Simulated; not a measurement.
# Sc3OsC4, PBE: a self-consistent calculation at fixed positions

Program: an electronic-structure code (development build), plane waves with its own PAW datasets. The cell matches entry 4302611 of the Crystallography Open Database, at 0.984 times its volume per atom.

## Input

Lengths are in Å, energies in eV and positions fractional. Keys for the starting density, mixing and convergence are left out.

```yaml
crystal:
  lattice:
    - [0.0, 4.45483, 0.0]
    - [3.30885, 0.0, 0.0]
    - [1.654425, 2.227415, -6.14461]
  atoms:
    - { symbol: Sc, position: [0.5, 0.0, 0.0] }
    - { symbol: Sc, position: [0.19096, 0.19096, 0.61808] }
    - { symbol: Sc, position: [0.80904, 0.80904, 0.38192] }
    - { symbol: Os, position: [0.0, 0.5, 0.0] }
    - { symbol: C, position: [0.53279, 0.37139, 0.25722] }
    - { symbol: C, position: [0.20999, 0.37139, 0.25722] }
    - { symbol: C, position: [0.46721, 0.62861, 0.74278] }
    - { symbol: C, position: [0.79001, 0.62861, 0.74278] }
kpoints:
  mp_grid: { grid: [4, 6, 3], shift: [0.0, 0.0, 0.0] }
magnetization:
  spin_polarized: false
scf:
  occupations: { method: fermi_dirac }
  lower_state_search: "off"
hamiltonian:
  pseudopotentials: { kind: paw }
  xc: pbe
basis:
  ecutwfc: 420
```

## Result

- Free energy: -18799.3079 eV per cell, -2349.9135 eV per atom (its zero depends on the PAW datasets)
- Energy extrapolated to zero smearing: -18799.2698 eV per cell
- Valence electrons: 65
- k-points at the start of the run: 38
- Spin: not polarised

Electrons near each atom are the smooth valence density's integral over a sphere (radii in Å: Sc 1.40, Os 1.40, C 1.06). The spheres may overlap, only waves up to 11 Å⁻¹ are summed, and the values aren't ionic charges.

| Atom | Electrons |
|---|---|
| Sc 1 | 10.09 |
| Sc 2 | 9.94 |
| Sc 3 | 9.94 |
| Os 4 | 15.18 |
| C 5 | 4.17 |
| C 6 | 4.17 |
| C 7 | 4.17 |
| C 8 | 4.17 |

Long-wave Fourier components of the smooth valence density, as its integral over the cell times exp(-iG·r), in electrons:

| h k l | d, Å | Re | Im |
|---|---|---|---|
| 0 0 1 | 6.145 | 8.73 | 0.00 |
| 1 0 0 | 4.188 | 5.22 | 0.00 |
| 1 0 1 | 4.188 | 5.22 | 0.00 |
| 0 1 0 | 3.195 | -5.01 | 0.00 |
| 0 1 1 | 3.195 | -5.01 | 0.00 |
| 0 0 2 | 3.072 | 7.38 | 0.00 |
| 1 0 2 | 3.015 | -5.02 | 0.00 |
| 1 0 -1 | 3.015 | -5.02 | 0.00 |
| 1 1 1 | 2.656 | 2.20 | 0.00 |
| 1 -1 0 | 2.656 | 2.21 | 0.00 |
| 0 1 2 | 2.574 | -5.87 | 0.00 |
| 0 1 -1 | 2.574 | -5.87 | 0.00 |
| 1 1 0 | 2.438 | -20.2 | 0.00 |
| 1 1 2 | 2.438 | -20.2 | 0.00 |

This state isn't known to be the ground state.
